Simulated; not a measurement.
# O3PbTi, a composed functional: a self-consistent calculation at fixed positions

Program: an electronic-structure code (development build), plane waves with its own PAW datasets. The cell is strained, with displaced atoms. It was generated, and needn't be a real material.

## Input

Lengths are in Å, energies in eV and positions fractional. Keys for the starting density, mixing and convergence are left out.

```yaml
crystal:
  lattice:
    - [3.81813266, 0.04385454, -0.01808484]
    - [0.04385454, 3.73448192, -0.00042431]
    - [-0.01915448, -0.00044941, 4.02511942]
  atoms:
    - { symbol: O, position: [0.51007242, 0.00145898, 0.61709583] }
    - { symbol: O, position: [0.99804584, 0.50855951, 0.61260279] }
    - { symbol: O, position: [0.50854915, 0.5002955, 0.15483698] }
    - { symbol: Pb, position: [0.98823546, 0.00223965, 0.99911001] }
    - { symbol: Ti, position: [0.47567675, 0.51041606, 0.50655116], spin: 1.0 }
kpoints:
  mp_grid: { grid: [3, 3, 3], shift: [0, 0, 0] }
magnetization:
  spin_polarized: true
scf:
  occupations: { method: fermi_dirac }
hamiltonian:
  pseudopotentials: { kind: paw }
  xc:
    exchange: pbe
    correlation: pbe
    exx: { coeff: 0.309, omega: 0.325 }
basis:
  ecutwfc: 420
```

## Result

The hybrid ran on the mesh above. Its free energy and density were then corrected to a 5×5×5 mesh, by adding the change that a PBE run showed between the two meshes.

- Free energy: -16112.7724 eV per cell, -3222.5545 eV per atom (its zero depends on the PAW datasets)
- Valence electrons: 44
- k-points at the start of the run: 14
- Spin: collinear, with every site's spin moment under 0.01 μB

Electrons near each atom are the smooth valence density's integral over a sphere (radii in Å: O 0.95, Pb 1.40, Ti 1.40). The spheres may overlap, only waves up to 11 Å⁻¹ are summed, and the values aren't ionic charges.

| Atom | Electrons |
|---|---|
| O 1 | 5.84 |
| O 2 | 5.82 |
| O 3 | 6.25 |
| Pb 4 | 11.91 |
| Ti 5 | 13.98 |

Long-wave Fourier components of the smooth valence density, as the integral over the cell of the density times exp(-iG·r), in electrons:

| h k l | d, Å | Re | Im |
|---|---|---|---|
| 0 0 1 | 4.025 | -4.19 | 2.99 |
| 1 0 0 | 3.817 | -4.25 | 0.03 |
| 0 1 0 | 3.734 | -4.31 | 0.66 |
| 1 0 -1 | 2.783 | 11.1 | -1.75 |
| 1 0 1 | 2.757 | 11.0 | 4.54 |
| 0 1 -1 | 2.737 | 11.3 | -3.99 |
| 0 1 1 | 2.737 | 11.0 | 2.64 |
| 1 1 0 | 2.701 | 9.02 | 1.22 |
| 1 -1 0 | 2.639 | 8.67 | 1.72 |
| 1 1 -1 | 2.250 | 7.52 | 6.87 |
| 1 1 1 | 2.236 | 6.51 | -8.02 |
| 1 -1 -1 | 2.213 | 7.17 | 6.53 |
| 1 -1 1 | 2.200 | 6.71 | -8.10 |
| 0 0 2 | 2.013 | 8.71 | -9.48 |

This state isn't known to be the ground state. A hybrid can settle in a wrong state on a partly filled d or f shell, so these values are doubtful.
